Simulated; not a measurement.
# Te6Sb2Sn2, r2SCAN: a self-consistent calculation at fixed positions

Program: an electronic-structure code (development build), plane waves with its own PAW datasets. The cell is a known structure type with other elements put in, at an estimated volume. It was generated, and needn't be a real material.

## Input

Lengths are in Å, energies in eV and positions fractional. Keys for the starting density, mixing and convergence are left out.

```yaml
crystal:
  lattice:
    - [7.186977, 0.0, 0.0]
    - [-3.593488, 6.224107, 0.0]
    - [-3.593488, 2.074702, 7.192919]
  atoms:
    - { symbol: Te, position: [0.9112, 0.7188, 0.7446] }
    - { symbol: Te, position: [0.2812, 0.4478, 0.7446] }
    - { symbol: Te, position: [0.5522, 0.0888, 0.7446] }
    - { symbol: Te, position: [0.0888, 0.2812, 0.2554] }
    - { symbol: Te, position: [0.7188, 0.5522, 0.2554] }
    - { symbol: Te, position: [0.4478, 0.9112, 0.2554] }
    - { symbol: Sb, position: [0.3302, 0.6698, 0.9906] }
    - { symbol: Sb, position: [0.6698, 0.3302, 0.0094] }
    - { symbol: Sn, position: [0.059, 0.941, 0.177] }
    - { symbol: Sn, position: [0.941, 0.059, 0.823] }
kpoints:
  mp_grid: { grid: [3, 3, 3], shift: [0.0, 0.0, 0.0] }
magnetization:
  spin_polarized: false
scf:
  occupations: { method: fermi_dirac }
  lower_state_search: "off"
hamiltonian:
  pseudopotentials: { kind: paw }
  xc: r2scan
basis:
  ecutwfc: 500
```

## Result

- Free energy: -67044.2597 eV per cell, -6704.4260 eV per atom (its zero depends on the PAW datasets)
- Energy extrapolated to zero smearing: -67044.2447 eV per cell
- Valence electrons: 154
- k-points at the start of the run: 6
- Spin: not polarised

Electrons near each atom are the smooth valence density's integral over a sphere (radii in Å: Te 1.40, Sb 1.40, Sn 1.40). The spheres may overlap, only waves up to 11 Å⁻¹ are summed, and the values aren't ionic charges.

| Atom | Electrons |
|---|---|
| Te 1 | 14.17 |
| Te 2 | 14.17 |
| Te 3 | 14.17 |
| Te 4 | 14.17 |
| Te 5 | 14.17 |
| Te 6 | 14.17 |
| Sb 7 | 13.05 |
| Sb 8 | 13.05 |
| Sn 9 | 12.47 |
| Sn 10 | 12.47 |

Long-wave Fourier components of the smooth valence density, as its integral over the cell times exp(-iG·r), in electrons:

| h k l | d, Å | Re | Im |
|---|---|---|---|
| 0 0 1 | 7.193 | 34.6 | 0.00 |
| 1 0 0 | 5.980 | 1.72 | 0.00 |
| 0 1 0 | 5.980 | 1.72 | 0.00 |
| 1 -1 -1 | 5.980 | 1.72 | 0.00 |
| 0 1 1 | 5.391 | 0.62 | 0.00 |
| 1 0 -1 | 5.391 | 0.62 | 0.00 |
| 1 -1 0 | 5.391 | 0.62 | 0.00 |
| 1 0 1 | 4.077 | -4.19 | 0.00 |
| 0 1 -1 | 4.077 | -4.19 | 0.00 |
| 1 -1 -2 | 4.077 | -4.19 | 0.00 |
| 0 0 2 | 3.596 | -55.7 | 0.00 |
| 2 -1 -1 | 3.594 | 7.47 | 0.00 |
| 1 1 0 | 3.594 | 7.47 | 0.00 |
| 1 -2 -1 | 3.594 | 7.47 | 0.00 |

This state isn't known to be the ground state.
